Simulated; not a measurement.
# Sn2S2Ni3, PBE: a self-consistent calculation at fixed positions

Program: an electronic-structure code (development build), plane waves with its own PAW datasets. The cell is strained, with displaced atoms. It was generated, and needn't be a real material.

## Input

Lengths are in Å, energies in eV and positions fractional. Keys for the starting density, mixing and convergence are left out.

```yaml
crystal:
  lattice:
    - [2.689496, 1.570282, 4.327496]
    - [-2.775818, 1.574844, 4.379474]
    - [-0.03921, -3.335285, 4.421674]
  atoms:
    - { symbol: Sn, position: [0.483511, 0.534408, 0.467298] }
    - { symbol: S, position: [0.215625, 0.248044, 0.205553] }
    - { symbol: S, position: [0.799512, 0.784682, 0.800968] }
    - { symbol: Ni, position: [0.48875, 0.535558, 0.00067] }
    - { symbol: Ni, position: [0.011406, 0.479783, 0.475826] }
    - { symbol: Ni, position: [0.524265, 0.955674, 0.509721] }
    - { symbol: Sn, position: [0.030132, 0.960031, 0.00761] }
kpoints:
  mp_grid: { grid: [4, 4, 4], shift: [0.0, 0.5, 0.0] }
magnetization:
  spin_polarized: false
scf:
  occupations: { method: fermi_dirac }
  lower_state_search: "off"
hamiltonian:
  pseudopotentials: { kind: paw }
  xc: pbe
basis:
  ecutwfc: 420
```

## Result

- Free energy: -31373.3795 eV per cell, -4481.9114 eV per atom (its zero depends on the PAW datasets)
- Energy extrapolated to zero smearing: -31373.3204 eV per cell
- Valence electrons: 94
- k-points at the start of the run: 32
- Spin: not polarised

Electrons near each atom are the smooth valence density's integral over a sphere (radii in Å: Sn 1.40, S 1.32, Ni 1.38). The spheres may overlap, only waves up to 11 Å⁻¹ are summed, and the values aren't ionic charges.

| Atom | Electrons |
|---|---|
| Sn 1 | 12.24 |
| S 2 | 5.66 |
| S 3 | 5.43 |
| Ni 4 | 18.08 |
| Ni 5 | 18.05 |
| Ni 6 | 17.81 |
| Sn 7 | 12.27 |

Long-wave Fourier components of the smooth valence density, as its integral over the cell times exp(-iG·r), in electrons:

| h k l | d, Å | Re | Im |
|---|---|---|---|
| 0 0 1 | 4.639 | -12.9 | -4.27 |
| 0 1 0 | 4.494 | -14.9 | 10.6 |
| 1 0 0 | 4.440 | -13.5 | -3.03 |
| 1 1 1 | 4.374 | 41.3 | 1.85 |
| 0 1 1 | 3.915 | -2.17 | 7.05 |
| 1 1 0 | 3.877 | -2.31 | -4.52 |
| 1 0 1 | 3.857 | -2.65 | -4.34 |
| 0 1 -1 | 2.809 | 6.64 | -3.18 |
| 1 0 -1 | 2.804 | 6.83 | -1.24 |
| 1 1 2 | 2.764 | 4.77 | -5.40 |
| 1 -1 0 | 2.732 | 5.96 | 11.3 |
| 1 2 1 | 2.708 | 5.29 | 5.20 |
| 2 1 1 | 2.665 | 3.79 | 3.49 |
| 1 1 -1 | 2.399 | 36.0 | 2.02 |

This state isn't known to be the ground state.
